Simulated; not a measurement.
# F6Br2, r2SCAN: a self-consistent calculation at fixed positions

Program: an electronic-structure code (development build), plane waves with its own PAW datasets. The cell is strained, with displaced atoms. It was generated, and needn't be a real material.

## Input

Lengths are in Å, energies in eV and positions fractional. Keys for the starting density, mixing and convergence are left out.

```yaml
crystal:
  lattice:
    - [2.587728, 3.647968, 0.017165]
    - [2.762548, -3.775164, 0.063501]
    - [-0.100532, 0.042017, -6.612602]
  atoms:
    - { symbol: F, position: [0.109415, 0.906381, 0.034669] }
    - { symbol: F, position: [0.898242, 0.115343, 0.5312] }
    - { symbol: F, position: [0.575647, 0.45704, 0.786497] }
    - { symbol: F, position: [0.469689, 0.589004, 0.336883] }
    - { symbol: F, position: [0.243108, 0.786977, 0.680194] }
    - { symbol: F, position: [0.76006, 0.200235, 0.181801] }
    - { symbol: Br, position: [0.362788, 0.671559, 0.926855] }
    - { symbol: Br, position: [0.668039, 0.319105, 0.397474] }
kpoints:
  mp_grid: { grid: [4, 4, 3], shift: [0.5, 0.5, 0.0] }
magnetization:
  spin_polarized: false
scf:
  occupations: { method: fermi_dirac }
  lower_state_search: "off"
hamiltonian:
  pseudopotentials: { kind: paw }
  xc: r2scan
basis:
  ecutwfc: 500
```

## Result

- Free energy: -10433.0215 eV per cell, -1304.1277 eV per atom (its zero depends on the PAW datasets)
- Energy extrapolated to zero smearing: -10433.0213 eV per cell
- Valence electrons: 56
- k-points at the start of the run: 24
- Spin: not polarised

Electrons near each atom are the smooth valence density's integral over a sphere (radii in Å: F 0.96, Br 1.40). The spheres may overlap, only waves up to 11 Å⁻¹ are summed, and the values aren't ionic charges.

| Atom | Electrons |
|---|---|
| F 1 | 6.65 |
| F 2 | 6.70 |
| F 3 | 6.69 |
| F 4 | 6.72 |
| F 5 | 6.60 |
| F 6 | 6.81 |
| Br 7 | 6.43 |
| Br 8 | 7.47 |

Long-wave Fourier components of the smooth valence density, as its integral over the cell times exp(-iG·r), in electrons:

| h k l | d, Å | Re | Im |
|---|---|---|---|
| 0 0 1 | 6.610 | -1.59 | -0.18 |
| 0 1 0 | 4.436 | -1.75 | 1.05 |
| 1 0 0 | 4.242 | -5.62 | 1.81 |
| 0 1 -1 | 3.738 | 9.47 | 7.39 |
| 1 -1 0 | 3.708 | -2.74 | 1.15 |
| 0 1 1 | 3.631 | -5.93 | 3.78 |
| 1 0 -1 | 3.598 | -7.26 | -5.37 |
| 1 0 1 | 3.543 | 9.24 | -5.83 |
| 0 0 2 | 3.305 | -1.68 | -0.21 |
| 1 -1 1 | 3.250 | 5.14 | -6.88 |
| 1 -1 -1 | 3.218 | -5.53 | -8.45 |
| 0 1 -2 | 2.691 | 12.4 | 12.9 |
| 1 1 0 | 2.672 | 32.9 | -3.73 |
| 1 0 -2 | 2.629 | 13.0 | 9.65 |

This state isn't known to be the ground state.
